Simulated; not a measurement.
# Bi4Yb2, r2SCAN: a self-consistent calculation at fixed positions

Program: an electronic-structure code (development build), plane waves with its own PAW datasets. The cell is a known structure type with other elements put in, at an estimated volume. It was generated, and needn't be a real material.

## Input

Lengths are in Å, energies in eV and positions fractional. Keys for the starting density, mixing and convergence are left out.

```yaml
crystal:
  lattice:
    - [4.42286, 0.0, 0.0]
    - [0.0, 4.42286, 0.0]
    - [0.0, 0.0, 9.154886]
  atoms:
    - { symbol: Bi, position: [0.0, 0.0, 0.0] }
    - { symbol: Bi, position: [0.5, 0.5, 0.0] }
    - { symbol: Bi, position: [0.5, 0.0, 0.63] }
    - { symbol: Bi, position: [0.0, 0.5, 0.37] }
    - { symbol: Yb, position: [0.5, 0.0, 0.28] }
    - { symbol: Yb, position: [0.0, 0.5, 0.72] }
kpoints:
  mp_grid: { grid: [4, 4, 2], shift: [0.5, 0.5, 0.0] }
magnetization:
  spin_polarized: false
scf:
  occupations: { method: fermi_dirac }
  lower_state_search: standard
hamiltonian:
  pseudopotentials: { kind: paw }
  xc: r2scan
basis:
  ecutwfc: 500
```

## Result

- Free energy: -77258.7837 eV per cell, -12876.4640 eV per atom (its zero depends on the PAW datasets)
- Energy extrapolated to zero smearing: -77258.6676 eV per cell
- Valence electrons: 108
- k-points at the start of the run: 6
- Spin: not polarised

Electrons near each atom are the smooth valence density's integral over a sphere (radii in Å: Bi 1.40, Yb 1.40). The spheres may overlap, only waves up to 11 Å⁻¹ are summed, and the values aren't ionic charges.

| Atom | Electrons |
|---|---|
| Bi 1 | 12.91 |
| Bi 2 | 12.91 |
| Bi 3 | 12.92 |
| Bi 4 | 12.92 |
| Yb 5 | 22.00 |
| Yb 6 | 22.00 |

Long-wave Fourier components of the smooth valence density, as the integral over the cell of the density times exp(-iG·r), in electrons:

| h k l | d, Å | Re | Im |
|---|---|---|---|
| 0 0 1 | 9.155 | 0.11 | 0.00 |
| 0 0 2 | 4.577 | -16.2 | 0.00 |
| 0 1 1 | 3.982 | 0.00 | -22.1 |
| 0 1 -1 | 3.982 | 0.00 | 22.1 |
| 1 0 1 | 3.982 | 0.00 | 22.1 |
| 1 0 -1 | 3.982 | 0.00 | -22.1 |
| 0 1 2 | 3.181 | 0.00 | -4.32 |
| 0 1 -2 | 3.181 | 0.00 | 4.32 |
| 1 0 2 | 3.181 | 0.00 | 4.32 |
| 1 0 -2 | 3.181 | 0.00 | -4.32 |
| 1 1 0 | 3.127 | -33.5 | 0.00 |
| 1 -1 0 | 3.127 | -33.5 | 0.00 |
| 0 0 3 | 3.052 | 46.1 | 0.00 |
| 1 1 1 | 2.959 | 32.3 | 0.00 |

This state isn't known to be the ground state.
